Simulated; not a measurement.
# Br24Be12, PBE: a self-consistent calculation at fixed positions

Program: an electronic-structure code (development build), plane waves with its own PAW datasets. The cell is a slab in vacuum. It was generated, and needn't be a real material.

## Input

Lengths are in Å, energies in eV and positions fractional. Keys for the starting density, mixing and convergence are left out.

```yaml
crystal:
  lattice:
    - [5.679036, 0.0, 0.0]
    - [-3.192856, -6.095702, 0.0]
    - [0.0, 0.0, 44.26945926]
  atoms:
    - { symbol: Br, position: [0.25016, 0.501732, 0.23876831] }
    - { symbol: Br, position: [0.484174, 0.94216, 0.34983476] }
    - { symbol: Br, position: [0.729339, 0.384616, 0.45399003] }
    - { symbol: Br, position: [0.951871, 0.826242, 0.56769459] }
    - { symbol: Br, position: [0.201473, 0.273184, 0.67137692] }
    - { symbol: Br, position: [0.444449, 0.737182, 0.78309682] }
    - { symbol: Br, position: [0.991866, 0.967594, 0.21551557] }
    - { symbol: Br, position: [0.220785, 0.387758, 0.32577323] }
    - { symbol: Br, position: [0.44059, 0.842219, 0.43480207] }
    - { symbol: Br, position: [0.701399, 0.275088, 0.54500766] }
    - { symbol: Br, position: [0.931453, 0.742181, 0.65406167] }
    - { symbol: Br, position: [0.166255, 0.169788, 0.7601695] }
    - { symbol: Br, position: [0.563077, 0.141663, 0.26426172] }
    - { symbol: Br, position: [0.848827, 0.602519, 0.37046327] }
    - { symbol: Br, position: [0.051974, 0.024007, 0.48286786] }
    - { symbol: Br, position: [0.323075, 0.482492, 0.58909024] }
    - { symbol: Br, position: [0.500659, 0.893011, 0.69724] }
    - { symbol: Br, position: [0.767184, 0.367811, 0.80799404] }
    - { symbol: Br, position: [0.635642, 0.310127, 0.19200596] }
    - { symbol: Br, position: [0.88428, 0.747459, 0.30070504] }
    - { symbol: Br, position: [0.144709, 0.193159, 0.41025891] }
    - { symbol: Br, position: [0.368717, 0.613655, 0.51350386] }
    - { symbol: Br, position: [0.59435, 0.083407, 0.62443406] }
    - { symbol: Br, position: [0.862567, 0.513767, 0.7362121] }
    - { symbol: Be, position: [0.366758, 0.21245, 0.22891443] }
    - { symbol: Be, position: [0.617892, 0.659648, 0.33813245] }
    - { symbol: Be, position: [0.805284, 0.082869, 0.44526863] }
    - { symbol: Be, position: [0.09158, 0.566395, 0.55255753] }
    - { symbol: Be, position: [0.310126, 0.00106, 0.66385915] }
    - { symbol: Be, position: [0.564095, 0.444643, 0.77236211] }
    - { symbol: Be, position: [0.865263, 0.21577, 0.22769169] }
    - { symbol: Be, position: [0.113903, 0.634927, 0.33715531] }
    - { symbol: Be, position: [0.345178, 0.124098, 0.44629437] }
    - { symbol: Be, position: [0.550948, 0.544335, 0.5571482] }
    - { symbol: Be, position: [0.822652, 0.998965, 0.66381576] }
    - { symbol: Be, position: [0.031565, 0.424968, 0.77126608] }
kpoints:
  mp_grid: { grid: [4, 3, 1], shift: [0.5, 0.0, 0.0] }
magnetization:
  spin_polarized: false
scf:
  occupations: { method: fermi_dirac }
  lower_state_search: "off"
hamiltonian:
  pseudopotentials: { kind: paw }
  xc: pbe
efield:
  axis: 3
  dipole_correction: true
  amplitude: -0.23
basis:
  ecutwfc: 420
```

## Result

- Free energy: -67943.8905 eV per cell, -1887.3303 eV per atom (its zero depends on the PAW datasets)
- Energy extrapolated to zero smearing: -67943.8905 eV per cell
- Valence electrons: 192
- k-points at the start of the run: 6
- Spin: not polarised

Electrons near each atom are the smooth valence density's integral over a sphere (radii in Å: Br 1.40, Be 1.31). The spheres may overlap, only waves up to 11 Å⁻¹ are summed, and the values aren't ionic charges.

| Atom | Electrons |
|---|---|
| Br 1 | 6.12 |
| Br 2 | 6.10 |
| Br 3 | 6.16 |
| Br 4 | 6.11 |
| Br 5 | 6.17 |
| Br 6 | 6.06 |
| Br 7 | 6.19 |
| Br 8 | 6.16 |
| Br 9 | 6.20 |
| Br 10 | 6.11 |
| Br 11 | 6.20 |
| Br 12 | 6.12 |
| Br 13 | 6.18 |
| Br 14 | 6.26 |
| Br 15 | 6.14 |
| Br 16 | 6.30 |
| Br 17 | 6.18 |
| Br 18 | 6.19 |
| Br 19 | 6.15 |
| Br 20 | 6.14 |
| Br 21 | 6.16 |
| Br 22 | 6.09 |
| Br 23 | 6.10 |
| Br 24 | 6.20 |
| Be 25 | 2.33 |
| Be 26 | 2.14 |
| Be 27 | 2.07 |
| Be 28 | 1.84 |
| Be 29 | 2.21 |
| Be 30 | 1.96 |
| Be 31 | 1.99 |
| Be 32 | 2.24 |
| Be 33 | 2.26 |
| Be 34 | 2.44 |
| Be 35 | 2.12 |
| Be 36 | 2.21 |

Long-wave Fourier components of the smooth valence density, as its integral over the cell times exp(-iG·r), in electrons:

| h k l | d, Å | Re | Im |
|---|---|---|---|
| 0 0 1 | 44.270 | -83.4 | -0.18 |
| 0 0 2 | 22.135 | -38.4 | -0.01 |
| 0 0 3 | 14.757 | 4.37 | -0.03 |
| 0 0 4 | 11.067 | 22.1 | 0.36 |
| 0 0 5 | 8.854 | 16.3 | -0.48 |
| 0 0 6 | 7.378 | -4.76 | 0.82 |
| 0 0 7 | 6.324 | -18.7 | -1.38 |
| 0 1 0 | 6.096 | -4.02 | -8.19 |
| 0 1 1 | 6.039 | -5.77 | -7.52 |
| 0 1 -1 | 6.039 | 0.85 | -0.19 |
| 0 1 2 | 5.877 | 0.02 | 0.33 |
| 0 1 -2 | 5.877 | 6.26 | 10.4 |
| 0 1 3 | 5.634 | 8.07 | 12.4 |
| 0 1 -3 | 5.634 | 6.75 | 15.0 |

This state isn't known to be the ground state.
